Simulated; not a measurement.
# LiZnAs, a composed functional: a self-consistent calculation at fixed positions

Program: an electronic-structure code (development build), plane waves with its own PAW datasets. The cell is a known structure type with other elements put in, at an estimated volume. It was generated, and needn't be a real material.

## Input

Lengths are in Å, energies in eV and positions fractional. Keys for the starting density, mixing and convergence are left out.

```yaml
crystal:
  lattice:
    - [0.0, 2.93418, 2.93418]
    - [2.93418, 0.0, 2.93418]
    - [2.93418, 2.93418, 0.0]
  atoms:
    - { symbol: Li, position: [0.75, 0.75, 0.75] }
    - { symbol: Zn, position: [0.25, 0.25, 0.25] }
    - { symbol: As, position: [0.0, 0.0, 0.0] }
kpoints:
  mp_grid: { grid: [5, 5, 5], shift: [0.0, 0.0, 0.0] }
magnetization:
  spin_polarized: false
scf:
  occupations: { method: gaussian, width: 0.2295 }
  lower_state_search: "off"
hamiltonian:
  pseudopotentials: { kind: paw }
  xc: { exchange: { slater: 0.51, rpbe: 0.49 }, correlation: lyp }
basis:
  ecutwfc: 420
```

## Result

- Free energy: -8269.6112 eV per cell, -2756.5371 eV per atom (its zero depends on the PAW datasets)
- Energy extrapolated to zero smearing: -8269.6110 eV per cell
- Valence electrons: 30
- k-points at the start of the run: 10
- Spin: not polarised

Electrons near each atom are the smooth valence density's integral over a sphere (radii in Å: Li 1.40, Zn 1.40, As 1.40). The spheres may overlap, only waves up to 11 Å⁻¹ are summed, and the values aren't ionic charges.

| Atom | Electrons |
|---|---|
| Li 1 | 2.99 |
| Zn 2 | 11.36 |
| As 3 | 14.36 |

Long-wave Fourier components of the smooth valence density, as its integral over the cell times exp(-iG·r), in electrons:

| h k l | d, Å | Re | Im |
|---|---|---|---|
| 0 0 1 | 3.388 | 10.9 | -6.99 |
| 0 1 0 | 3.388 | 10.9 | -6.99 |
| 1 0 0 | 3.388 | 10.9 | -6.99 |
| 1 1 1 | 3.388 | 10.9 | 6.99 |
| 0 1 1 | 2.934 | -0.18 | 0.00 |
| 1 0 1 | 2.934 | -0.18 | 0.00 |
| 1 1 0 | 2.934 | -0.18 | 0.00 |
| 0 1 -1 | 2.075 | 15.5 | 0.00 |
| 1 0 -1 | 2.075 | 15.5 | 0.00 |
| 1 1 2 | 2.075 | 15.5 | 0.00 |
| 1 -1 0 | 2.075 | 15.5 | 0.00 |
| 1 2 1 | 2.075 | 15.5 | 0.00 |
| 2 1 1 | 2.075 | 15.5 | 0.00 |
| 0 1 2 | 1.769 | 6.19 | 4.32 |

This state isn't known to be the ground state.
